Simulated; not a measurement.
# W, r2SCAN: a self-consistent calculation at fixed positions

Program: an electronic-structure code (development build), plane waves with its own PAW datasets. The system is an isolated atom, molecule or cluster in a periodic box.

## Input

Lengths are in Å, energies in eV and positions fractional. Keys for the starting density, mixing and convergence are left out.

```yaml
crystal:
  lattice:
    - [8.708187, 0.0, 0.0]
    - [0.0, 8.531176, 0.0]
    - [0.0, 0.0, 8.635756]
  atoms:
    - { symbol: W, position: [0.5, 0.5, 0.5], spin: -4.29 }
kpoints:
  mp_grid: { grid: [1, 1, 1], shift: [0.0, 0.0, 0.0] }
magnetization:
  spin_polarized: true
scf:
  occupations: { method: gaussian, width: 0.0136 }
  lower_state_search: "off"
hamiltonian:
  pseudopotentials: { kind: paw }
  xc: r2scan
basis:
  ecutwfc: 500
```

## Result

- Free energy: -10389.3451 eV per cell, -10389.3451 eV per atom (its zero depends on the PAW datasets)
- Valence electrons: 14
- Spin: collinear
- Total spin moment of the cell: about -6.0 μB

Electrons near each atom are the smooth valence density's integral over a sphere (radii in Å: W 1.40). The spheres may overlap, only waves up to 11 Å⁻¹ are summed, and the values aren't ionic charges. The spin moments are the program's own, from other spheres that don't overlap.

| Atom | Electrons | Spin moment, μB |
|---|---|---|
| W 1 | 12.09 | -5.99 |

Long-wave Fourier components of the smooth valence density, as its integral over the cell times exp(-iG·r), in electrons:

| h k l | d, Å | Re | Im |
|---|---|---|---|
| 1 0 0 | 8.708 | -12.8 | 0.00 |
| 0 0 1 | 8.636 | -12.8 | 0.00 |
| 0 1 0 | 8.531 | -12.8 | 0.00 |
| 1 0 1 | 6.132 | 11.8 | 0.00 |
| 1 0 -1 | 6.132 | 11.8 | 0.00 |
| 1 1 0 | 6.094 | 11.8 | 0.00 |
| 1 -1 0 | 6.094 | 11.8 | 0.00 |
| 0 1 1 | 6.069 | 11.7 | 0.00 |
| 0 1 -1 | 6.069 | 11.7 | 0.00 |
| 1 1 1 | 4.979 | -10.8 | 0.00 |
| 1 1 -1 | 4.979 | -10.8 | 0.00 |
| 1 -1 1 | 4.979 | -10.8 | 0.00 |
| 1 -1 -1 | 4.979 | -10.8 | 0.00 |
| 2 0 0 | 4.354 | 10.1 | 0.00 |

This state isn't known to be the ground state.
